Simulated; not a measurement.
# MgN2Be2, PBE: a self-consistent calculation at fixed positions

Program: an electronic-structure code (development build), plane waves with its own PAW datasets. The cell matches entry 1535035 of the Crystallography Open Database, at 0.999 times its volume per atom.

## Input

Lengths are in Å, energies in eV and positions fractional. Keys for the starting density, mixing and convergence are left out.

```yaml
crystal:
  lattice:
    - [1.476988, 2.558214, 0.0]
    - [-1.476988, 2.558214, 0.0]
    - [0.0, 0.0, 5.085721]
  atoms:
    - { symbol: Mg, position: [0.0, 0.0, 0.0] }
    - { symbol: "N", position: [0.33333, 0.33334, 0.2759] }
    - { symbol: "N", position: [0.66667, 0.66666, 0.7241] }
    - { symbol: Be, position: [0.33333, 0.33334, 0.622] }
    - { symbol: Be, position: [0.66667, 0.66666, 0.378] }
kpoints:
  mp_grid: { grid: [7, 7, 4], shift: [0.0, 0.0, 0.0] }
magnetization:
  spin_polarized: false
scf:
  occupations: { method: fermi_dirac }
  lower_state_search: "off"
hamiltonian:
  pseudopotentials: { kind: paw }
  xc: pbe
basis:
  ecutwfc: 420
```

## Result

- Free energy: -2882.4721 eV per cell, -576.4944 eV per atom (its zero depends on the PAW datasets)
- Energy extrapolated to zero smearing: -2882.4721 eV per cell
- Valence electrons: 24
- k-points at the start of the run: 28
- Spin: not polarised

Electrons near each atom are the smooth valence density's integral over a sphere (radii in Å: Mg 1.40, N 1.02, Be 1.31). The spheres may overlap, only waves up to 11 Å⁻¹ are summed, and the values aren't ionic charges.

| Atom | Electrons |
|---|---|
| Mg 1 | 9.65 |
| N 2 | 5.13 |
| N 3 | 5.13 |
| Be 4 | 3.60 |
| Be 5 | 3.60 |

Long-wave Fourier components of the smooth valence density, as the integral over the cell of the density times exp(-iG·r), in electrons:

| h k l | d, Å | Re | Im |
|---|---|---|---|
| 0 0 1 | 5.086 | 5.27 | 0.00 |
| 0 1 0 | 2.558 | 3.19 | 0.00 |
| 1 0 0 | 2.558 | 3.19 | 0.00 |
| 1 1 0 | 2.558 | 3.19 | 0.00 |
| 0 0 2 | 2.543 | 0.85 | 0.00 |
| 1 0 1 | 2.285 | 2.62 | 0.00 |
| 1 0 -1 | 2.285 | 11.1 | 0.00 |
| 0 1 1 | 2.285 | 2.62 | 0.00 |
| 0 1 -1 | 2.285 | 11.1 | 0.00 |
| 1 1 1 | 2.285 | 11.1 | 0.00 |
| 1 1 -1 | 2.285 | 2.62 | 0.00 |
| 1 0 2 | 1.804 | 7.84 | 0.00 |
| 1 0 -2 | 1.804 | 6.08 | 0.00 |
| 0 1 2 | 1.804 | 7.84 | 0.00 |

This state isn't known to be the ground state.
